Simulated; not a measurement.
# Si8Li4Ca4, PBE: a self-consistent calculation at fixed positions

Program: an electronic-structure code (development build), plane waves with its own PAW datasets. The cell is strained, with displaced atoms. It was generated, and needn't be a real material.

## Input

Lengths are in Å, energies in eV and positions fractional. Keys for the starting density, mixing and convergence are left out.

```yaml
crystal:
  lattice:
    - [7.750837, -0.030845, 0.026864]
    - [-0.014688, 3.665479, 0.012539]
    - [0.035988, 0.035275, 10.405125]
  atoms:
    - { symbol: Si, position: [0.232734, 0.281587, 0.430131] }
    - { symbol: Si, position: [0.262549, 0.74296, 0.929231] }
    - { symbol: Si, position: [0.734118, 0.25406, 0.064498] }
    - { symbol: Si, position: [0.769736, 0.72848, 0.576828] }
    - { symbol: Li, position: [0.997986, 0.27236, 0.608279] }
    - { symbol: Li, position: [0.502084, 0.737137, 0.115307] }
    - { symbol: Li, position: [0.488735, 0.246427, 0.883495] }
    - { symbol: Li, position: [0.001353, 0.727729, 0.393989] }
    - { symbol: Si, position: [0.666085, 0.251071, 0.674085] }
    - { symbol: Si, position: [0.833147, 0.756675, 0.167488] }
    - { symbol: Si, position: [0.160374, 0.247258, 0.823139] }
    - { symbol: Si, position: [0.330588, 0.784399, 0.324028] }
    - { symbol: Ca, position: [0.138912, 0.260079, 0.139192] }
    - { symbol: Ca, position: [0.36103, 0.75621, 0.631089] }
    - { symbol: Ca, position: [0.635821, 0.239922, 0.368012] }
    - { symbol: Ca, position: [0.862873, 0.778871, 0.866523] }
kpoints:
  mp_grid: { grid: [3, 5, 2], shift: [0.0, 0.5, 0.0] }
magnetization:
  spin_polarized: false
scf:
  occupations: { method: fermi_dirac }
  lower_state_search: "off"
hamiltonian:
  pseudopotentials: { kind: paw }
  xc: pbe
basis:
  ecutwfc: 420
```

## Result

- Free energy: -13178.6139 eV per cell, -823.6634 eV per atom (its zero depends on the PAW datasets)
- Energy extrapolated to zero smearing: -13178.5359 eV per cell
- Valence electrons: 84
- k-points at the start of the run: 16
- Spin: not polarised

Electrons near each atom are the smooth valence density's integral over a sphere (radii in Å: Si 1.40, Li 1.40, Ca 1.40). The spheres may overlap, only waves up to 11 Å⁻¹ are summed, and the values aren't ionic charges.

| Atom | Electrons |
|---|---|
| Si 1 | 3.59 |
| Si 2 | 3.53 |
| Si 3 | 3.57 |
| Si 4 | 3.62 |
| Li 5 | 2.98 |
| Li 6 | 2.92 |
| Li 7 | 2.93 |
| Li 8 | 2.93 |
| Si 9 | 3.61 |
| Si 10 | 3.56 |
| Si 11 | 3.54 |
| Si 12 | 3.58 |
| Ca 13 | 8.53 |
| Ca 14 | 8.53 |
| Ca 15 | 8.51 |
| Ca 16 | 8.56 |

Long-wave Fourier components of the smooth valence density, as its integral over the cell times exp(-iG·r), in electrons:

| h k l | d, Å | Re | Im |
|---|---|---|---|
| 0 0 1 | 10.405 | -0.39 | 0.15 |
| 1 0 0 | 7.750 | 0.29 | -0.31 |
| 1 0 1 | 6.236 | 7.92 | 0.59 |
| 1 0 -1 | 6.195 | 8.88 | 0.18 |
| 0 0 2 | 5.202 | -1.22 | -0.15 |
| 1 0 2 | 4.333 | -8.45 | 0.54 |
| 1 0 -2 | 4.306 | 8.49 | 0.51 |
| 2 0 0 | 3.875 | -6.85 | 0.13 |
| 0 1 0 | 3.665 | 0.48 | -0.11 |
| 2 0 1 | 3.640 | -15.0 | 0.33 |
| 2 0 -1 | 3.623 | 14.6 | 0.32 |
| 0 0 3 | 3.468 | -0.93 | 0.48 |
| 0 1 1 | 3.465 | -9.51 | 1.00 |
| 0 1 -1 | 3.450 | 10.9 | -0.64 |

This state isn't known to be the ground state.
